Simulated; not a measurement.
# PrGe2Au2, PBE: a self-consistent calculation at fixed positions

Program: an electronic-structure code (development build), plane waves with its own PAW datasets. The cell is a known structure type with other elements put in, then strained and with its atoms displaced. It was generated, and needn't be a real material.

## Input

Lengths are in Å, energies in eV and positions fractional. Keys for the starting density, mixing and convergence are left out.

```yaml
crystal:
  lattice:
    - [0.022274, 4.467309, 0.028857]
    - [4.445653, 0.022274, -0.003437]
    - [2.238033, 2.210623, -5.097791]
  atoms:
    - { symbol: Pr, position: [0.017239, 0.998258, 0.99272] }
    - { symbol: Ge, position: [0.396549, 0.409879, 0.217936] }
    - { symbol: Ge, position: [0.611963, 0.615036, 0.78315] }
    - { symbol: Au, position: [0.753448, 0.246374, 0.501562] }
    - { symbol: Au, position: [0.24427, 0.753272, 0.500604] }
kpoints:
  mp_grid: { grid: [5, 5, 4], shift: [0.0, 0.5, 0.0] }
magnetization:
  spin_polarized: false
scf:
  occupations: { method: fermi_dirac }
  lower_state_search: "off"
hamiltonian:
  pseudopotentials: { kind: paw }
  xc: pbe
basis:
  ecutwfc: 420
```

## Result

- Free energy: -41825.0571 eV per cell, -8365.0114 eV per atom (its zero depends on the PAW datasets)
- Energy extrapolated to zero smearing: -41824.8149 eV per cell
- Valence electrons: 79
- k-points at the start of the run: 51
- Spin: not polarised

Electrons near each atom are the smooth valence density's integral over a sphere (radii in Å: Pr 1.40, Ge 1.40, Au 1.40). The spheres may overlap, only waves up to 11 Å⁻¹ are summed, and the values aren't ionic charges.

| Atom | Electrons |
|---|---|
| Pr 1 | 10.34 |
| Ge 2 | 13.24 |
| Ge 3 | 13.24 |
| Au 4 | 17.95 |
| Au 5 | 17.95 |

Long-wave Fourier components of the smooth valence density, as its integral over the cell times exp(-iG·r), in electrons:

| h k l | d, Å | Re | Im |
|---|---|---|---|
| 0 0 1 | 5.110 | -17.6 | 0.63 |
| 1 0 0 | 4.113 | -8.78 | -0.40 |
| 0 1 1 | 4.079 | -9.44 | 1.84 |
| 0 1 0 | 4.074 | -9.34 | 1.49 |
| 1 0 1 | 4.073 | -10.3 | 0.02 |
| 1 1 1 | 3.167 | 1.20 | -2.51 |
| 1 -1 0 | 3.135 | 1.28 | 0.16 |
| 1 0 -1 | 2.726 | 12.5 | -0.94 |
| 0 1 2 | 2.706 | 13.9 | -0.26 |
| 0 1 -1 | 2.702 | 11.9 | -0.74 |
| 1 1 0 | 2.702 | 30.4 | -0.75 |
| 1 0 2 | 2.692 | 13.8 | -0.36 |
| 1 -1 -1 | 2.685 | 28.7 | -0.33 |
| 1 1 2 | 2.682 | 28.5 | -0.46 |

This state isn't known to be the ground state.
